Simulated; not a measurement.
# InSm, PBE: a self-consistent calculation at fixed positions

Program: an electronic-structure code (development build), plane waves with its own PAW datasets. The cell is a known structure type with other elements put in, then strained and with its atoms displaced. It was generated, and needn't be a real material.

## Input

Lengths are in Å, energies in eV and positions fractional. Keys for the starting density, mixing and convergence are left out.

```yaml
crystal:
  lattice:
    - [-0.068608, 3.261158, 3.170847]
    - [3.14432, 0.037694, 3.064545]
    - [3.186908, 3.197444, -0.004895]
  atoms:
    - { symbol: In, position: [0.034524, 0.008709, 0.969084] }
    - { symbol: Sm, position: [0.235186, 0.29586, 0.240419] }
kpoints:
  mp_grid: { grid: [5, 5, 5], shift: [0.0, 0.0, 0.5] }
magnetization:
  spin_polarized: false
scf:
  occupations: { method: fermi_dirac }
  lower_state_search: "off"
hamiltonian:
  pseudopotentials: { kind: paw }
  xc: pbe
basis:
  ecutwfc: 420
```

## Result

- Free energy: -13835.5772 eV per cell, -6917.7886 eV per atom (its zero depends on the PAW datasets)
- Energy extrapolated to zero smearing: -13835.2021 eV per cell
- Valence electrons: 29
- k-points at the start of the run: 63
- Spin: not polarised

Electrons near each atom are the smooth valence density's integral over a sphere (radii in Å: In 1.40, Sm 1.40). The spheres may overlap, only waves up to 11 Å⁻¹ are summed, and the values aren't ionic charges.

| Atom | Electrons |
|---|---|
| In 1 | 11.85 |
| Sm 2 | 13.94 |

Long-wave Fourier components of the smooth valence density, as its integral over the cell times exp(-iG·r), in electrons:

| h k l | d, Å | Re | Im |
|---|---|---|---|
| 1 0 0 | 3.760 | 9.81 | -12.3 |
| 0 0 1 | 3.661 | 9.30 | -8.44 |
| 1 1 1 | 3.653 | 10.2 | 9.40 |
| 0 1 0 | 3.594 | 5.88 | -10.1 |
| 1 0 1 | 3.209 | -1.16 | -1.61 |
| 0 1 1 | 3.198 | -1.10 | 3.21 |
| 1 1 0 | 3.118 | -1.35 | -0.34 |
| 1 -1 0 | 2.274 | 11.4 | 1.46 |
| 1 0 -1 | 2.273 | 11.4 | -2.01 |
| 2 1 1 | 2.273 | 11.7 | -1.88 |
| 1 1 2 | 2.257 | 11.7 | 0.17 |
| 0 1 -1 | 2.201 | 10.8 | -3.37 |
| 1 2 1 | 2.194 | 10.8 | -3.17 |
| 2 0 1 | 1.957 | 3.12 | 3.68 |

This state isn't known to be the ground state.
